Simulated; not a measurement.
# SrGaNSi, Hartree-Fock: a self-consistent calculation at fixed positions

Program: an electronic-structure code (development build), plane waves with its own PAW datasets. The cell is a known structure type with other elements put in, at an estimated volume. It was generated, and needn't be a real material.

## Input

Lengths are in Å, energies in eV and positions fractional. Keys for the starting density, mixing and convergence are left out.

```yaml
crystal:
  lattice:
    - [2.084703, 3.61081, 0.0]
    - [-2.084703, 3.61081, 0.0]
    - [0.0, 0.0, 4.98017]
  atoms:
    - { symbol: Sr, position: [0.0, 0.0, 0.0] }
    - { symbol: Ga, position: [0.6667, 0.6666, 0.5494] }
    - { symbol: "N", position: [0.6667, 0.6666, 0.9031] }
    - { symbol: Si, position: [0.3333, 0.3334, 0.4444] }
kpoints:
  mp_grid: { grid: [3, 3, 2], shift: [0, 0, 0] }
magnetization:
  spin_polarized: false
scf:
  occupations: { method: fermi_dirac }
hamiltonian:
  pseudopotentials: { kind: paw }
  xc: hf
basis:
  ecutwfc: 420
```

## Result

The hybrid ran on the mesh above. Its free energy and density were then corrected to a 5×5×4 mesh, by adding the change that a PBE run showed between the two meshes.

- Free energy: -8246.4597 eV per cell, -2061.6149 eV per atom (its zero depends on the PAW datasets)
- Valence electrons: 32
- k-points at the start of the run: 8
- Spin: not polarised

Electrons near each atom are the smooth valence density's integral over a sphere (radii in Å: Sr 1.40, Ga 1.40, N 1.02, Si 1.40). The spheres may overlap, only waves up to 11 Å⁻¹ are summed, and the values aren't ionic charges.

| Atom | Electrons |
|---|---|
| Sr 1 | 8.14 |
| Ga 2 | 12.77 |
| N 3 | 5.03 |
| Si 4 | 3.27 |

Long-wave Fourier components of the smooth valence density, as its integral over the cell times exp(-iG·r), in electrons:

| h k l | d, Å | Re | Im |
|---|---|---|---|
| 0 0 1 | 4.980 | -1.98 | 5.10 |
| 0 1 0 | 3.611 | -2.18 | 10.9 |
| 1 1 0 | 3.611 | -2.18 | -10.9 |
| 1 0 0 | 3.611 | -2.18 | 10.9 |
| 0 1 1 | 2.923 | 3.42 | -6.23 |
| 0 1 -1 | 2.923 | 12.2 | -1.78 |
| 1 0 1 | 2.923 | 3.42 | -6.23 |
| 1 0 -1 | 2.923 | 12.2 | -1.79 |
| 1 1 1 | 2.923 | 12.2 | 1.79 |
| 1 1 -1 | 2.923 | 3.42 | 6.23 |
| 0 0 2 | 2.490 | 12.2 | -1.11 |
| 1 2 0 | 2.085 | 11.7 | 0.01 |
| 1 -1 0 | 2.085 | 11.7 | -0.01 |
| 2 1 0 | 2.085 | 11.7 | 0.00 |

This state isn't known to be the ground state.
